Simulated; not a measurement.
# Cd2FP2, r2SCAN: a self-consistent calculation at fixed positions

Program: an electronic-structure code (development build), plane waves with its own PAW datasets. The cell is a known structure type with other elements put in, at an estimated volume, with no exact symmetry. It was generated, and needn't be a real material.

## Input

Lengths are in Å, energies in eV and positions fractional. Keys for the starting density, mixing and convergence are left out.

```yaml
crystal:
  lattice:
    - [2.11445635, 3.50457267, -0.01876304]
    - [-2.03950315, 3.46129869, 0.0798736]
    - [-0.16214949, 0.05800053, 6.3928106]
  atoms:
    - { symbol: Cd, position: [0.332183, 0.317303, 0.63742] }
    - { symbol: Cd, position: [0.667613, 0.611941, 0.353606] }
    - { symbol: F, position: [0.9999, 0.984135, 0.998597] }
    - { symbol: P, position: [0.323519, 0.347613, 0.252933] }
    - { symbol: P, position: [0.687486, 0.658815, 0.772583] }
kpoints:
  mp_grid: { grid: [5, 5, 3], shift: [0.5, 0.0, 0.5] }
magnetization:
  spin_polarized: false
scf:
  occupations: { method: gaussian, width: 0.0524 }
  lower_state_search: "off"
hamiltonian:
  pseudopotentials: { kind: paw }
  xc: r2scan
basis:
  ecutwfc: 500
```

## Result

- Free energy: -18860.3327 eV per cell, -3772.0665 eV per atom (its zero depends on the PAW datasets)
- Energy extrapolated to zero smearing: -18860.3299 eV per cell
- Valence electrons: 57
- k-points at the start of the run: 38
- Spin: not polarised

Electrons near each atom are the smooth valence density's integral over a sphere (radii in Å: Cd 1.40, F 0.96, P 1.39). The spheres may overlap, only waves up to 11 Å⁻¹ are summed, and the values aren't ionic charges.

| Atom | Electrons |
|---|---|
| Cd 1 | 19.03 |
| Cd 2 | 19.08 |
| F 3 | 6.60 |
| P 4 | 4.57 |
| P 5 | 4.27 |

Long-wave Fourier components of the smooth valence density, as its integral over the cell times exp(-iG·r), in electrons:

| h k l | d, Å | Re | Im |
|---|---|---|---|
| 0 0 1 | 6.386 | -15.4 | -0.64 |
| 1 0 0 | 3.599 | -10.8 | 0.01 |
| 0 1 0 | 3.531 | -14.0 | -3.34 |
| 1 1 0 | 3.482 | -7.83 | -1.83 |
| 0 0 2 | 3.193 | -4.04 | 0.39 |
| 1 0 -1 | 3.181 | -1.03 | 0.37 |
| 0 1 1 | 3.160 | 29.3 | 7.84 |
| 1 0 1 | 3.092 | 29.3 | 1.23 |
| 1 1 1 | 3.081 | -3.68 | -2.97 |
| 1 1 -1 | 3.033 | 28.1 | 5.47 |
| 0 1 -1 | 3.025 | 1.99 | -0.64 |
| 0 1 2 | 2.431 | -8.64 | -3.73 |
| 1 0 -2 | 2.429 | 27.2 | -1.16 |
| 1 1 2 | 2.376 | 26.6 | 6.43 |

This state isn't known to be the ground state.
